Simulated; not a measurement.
# F6CuSn, PBE: a self-consistent calculation at fixed positions

Program: an electronic-structure code (development build), plane waves with its own PAW datasets. The cell is strained, with displaced atoms. It was generated, and needn't be a real material.

## Input

Lengths are in Å, energies in eV and positions fractional. Keys for the starting density, mixing and convergence are left out.

```yaml
crystal:
  lattice:
    - [2.524832, 4.561434, 0.023941]
    - [-2.569363, 4.587144, 0.095231]
    - [-2.618537, 1.5994, 4.505704]
  atoms:
    - { symbol: F, position: [0.433568, 0.548539, 0.25334] }
    - { symbol: F, position: [0.991451, 0.185174, 0.247453] }
    - { symbol: F, position: [0.814806, 0.787836, 0.258847] }
    - { symbol: F, position: [0.577587, 0.451908, 0.746833] }
    - { symbol: F, position: [0.960873, 0.832487, 0.771625] }
    - { symbol: F, position: [0.189548, 0.22629, 0.757775] }
    - { symbol: Cu, position: [0.516116, 0.988776, 0.521304], spin: 1.0 }
    - { symbol: Sn, position: [0.006302, 0.982825, 0.007659] }
kpoints:
  mp_grid: { grid: [4, 5, 4], shift: [0.5, 0.0, 0.5] }
magnetization:
  spin_polarized: true
scf:
  occupations: { method: fermi_dirac, width: 0.0347 }
hamiltonian:
  pseudopotentials: { kind: paw }
  xc: pbe
total_charge: 1
basis:
  ecutwfc: 420
```

## Result

- Free energy: -17500.1616 eV per cell, -2187.5202 eV per atom (its zero depends on the PAW datasets)
- Energy extrapolated to zero smearing: -17500.1542 eV per cell
- Valence electrons: 74
- k-points at the start of the run: 40
- Spin: collinear
- Total spin moment of the cell: about 2.0 μB

Electrons near each atom are the smooth valence density's integral over a sphere (radii in Å: F 0.96, Cu 1.40, Sn 1.40). The spheres may overlap, only waves up to 11 Å⁻¹ are summed, and the values aren't ionic charges. The spin moments are the program's own, from other spheres that don't overlap.

| Atom | Electrons | Spin moment, μB |
|---|---|---|
| F 1 | 6.64 | 0.16 |
| F 2 | 6.55 | 0.29 |
| F 3 | 6.68 | 0.14 |
| F 4 | 6.61 | 0.20 |
| F 5 | 6.68 | 0.14 |
| F 6 | 6.62 | 0.18 |
| Cu 7 | 17.46 | 0.87 |
| Sn 8 | 13.16 | 0.00 |

Long-wave Fourier components of the smooth valence density, as its integral over the cell times exp(-iG·r), in electrons:

| h k l | d, Å | Re | Im |
|---|---|---|---|
| 0 0 1 | 4.448 | -5.16 | 1.63 |
| 1 1 0 | 4.291 | 0.39 | 1.78 |
| 0 1 1 | 4.285 | -0.45 | 1.66 |
| 1 0 0 | 4.191 | -0.13 | 3.40 |
| 1 1 1 | 3.820 | 22.0 | -3.50 |
| 1 0 -1 | 3.711 | 21.0 | 0.37 |
| 0 1 0 | 3.649 | 20.6 | 1.72 |
| 0 1 2 | 2.723 | 22.6 | -1.35 |
| 1 1 -1 | 2.661 | 22.9 | 3.81 |
| 1 0 1 | 2.650 | 25.2 | -4.23 |
| 1 2 1 | 2.627 | 7.38 | 0.80 |
| 2 1 0 | 2.605 | 6.54 | 0.27 |
| 1 -1 -1 | 2.546 | 7.62 | -2.87 |
| 1 1 2 | 2.332 | -11.8 | 2.70 |

This state isn't known to be the ground state.
